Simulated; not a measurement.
# EuO2, LDA +U with spin-orbit coupling: a self-consistent calculation at fixed positions

Program: an electronic-structure code (development build), plane waves with its own PAW datasets. The cell is a known structure type with other elements put in, then strained and with its atoms displaced. It was generated, and needn't be a real material.

## Input

Lengths are in Å, energies in eV and positions fractional. Keys for the starting density, mixing and convergence are left out.

```yaml
crystal:
  lattice:
    - [-0.184073, 2.888918, 2.873523]
    - [2.853468, -0.117227, 2.806677]
    - [2.843516, 2.812121, -0.107276]
  atoms:
    - { symbol: Eu, position: [0.027844, 0.014734, 0.955447], spin: 7, spin_axis: [0.71077, 0.70292, -0.02681] }
    - { symbol: O, position: [0.215776, 0.24783, 0.290938] }
    - { symbol: O, position: [0.747718, 0.736524, 0.762228] }
kpoints:
  mp_grid: { grid: [5, 5, 5], shift: [0.0, 0.5, 0.5] }
magnetization:
  noncollinear: true
  spin_orbit: true
scf:
  occupations: { method: methfessel_paxton, width: 0.109 }
hamiltonian:
  pseudopotentials: { kind: paw_fr }
  xc: lda
  hubbard:
    projectors: all-electron-ortho-atomic
    sites: [{ species: Eu, l: f, u_eff: 6.47 }]
basis:
  ecutwfc: 420
```

## Result

- Free energy: -9685.3463 eV per cell, -3228.4488 eV per atom (its zero depends on the PAW datasets)
- Energy extrapolated to zero smearing: -9685.3459 eV per cell
- Valence electrons: 29
- k-points at the start of the run: 125
- Spin: spinor wavefunctions
- Total spin moment of the cell: about (-0.3, 4.9, 0.2) μB

Electrons near each atom are the smooth valence density's integral over a sphere (radii in Å: Eu 1.40, O 0.95). The spheres may overlap, only waves up to 11 Å⁻¹ are summed, and the values aren't ionic charges. The spin moments are the program's own, under a smooth weight round each atom that overlaps its neighbours', so an atom can show some of a neighbour's spin and they needn't add up to the total.

| Atom | Electrons | Spin moment (x, y, z), μB |
|---|---|---|
| Eu 1 | 14.55 | -0.36, 5.68, 0.22 |
| O 2 | 5.50 | 0.03, -0.40, -0.02 |
| O 3 | 5.47 | 0.03, -0.46, -0.02 |

Eigenvalues of the Hubbard occupation matrices (spin and orbital together):

- Eu 1 4f: 0.00 0.01 0.01 0.01 0.01 0.01 0.02 0.07 0.99 0.99 0.99 0.99 0.99 0.99

Long-wave Fourier components of the smooth valence density, as its integral over the cell times exp(-iG·r), in electrons:

| h k l | d, Å | Re | Im |
|---|---|---|---|
| 1 0 0 | 3.488 | 11.6 | -1.77 |
| 0 1 0 | 3.385 | 10.1 | -0.99 |
| 0 0 1 | 3.370 | 9.19 | 3.04 |
| 1 1 1 | 3.208 | 10.3 | 0.13 |
| 0 1 1 | 2.932 | 0.47 | 2.78 |
| 1 0 1 | 2.904 | 0.44 | 1.43 |
| 1 1 0 | 2.890 | 0.29 | -3.88 |
| 1 -1 0 | 2.136 | 12.8 | -0.11 |
| 1 0 -1 | 2.123 | 11.8 | -1.05 |
| 0 1 -1 | 2.066 | 11.7 | -0.89 |
| 2 1 1 | 2.031 | 11.9 | -0.30 |
| 1 2 1 | 1.998 | 11.6 | -0.20 |
| 1 1 2 | 1.997 | 11.3 | 0.67 |
| 1 -1 -1 | 1.826 | 3.51 | -1.98 |

This state isn't known to be the ground state.
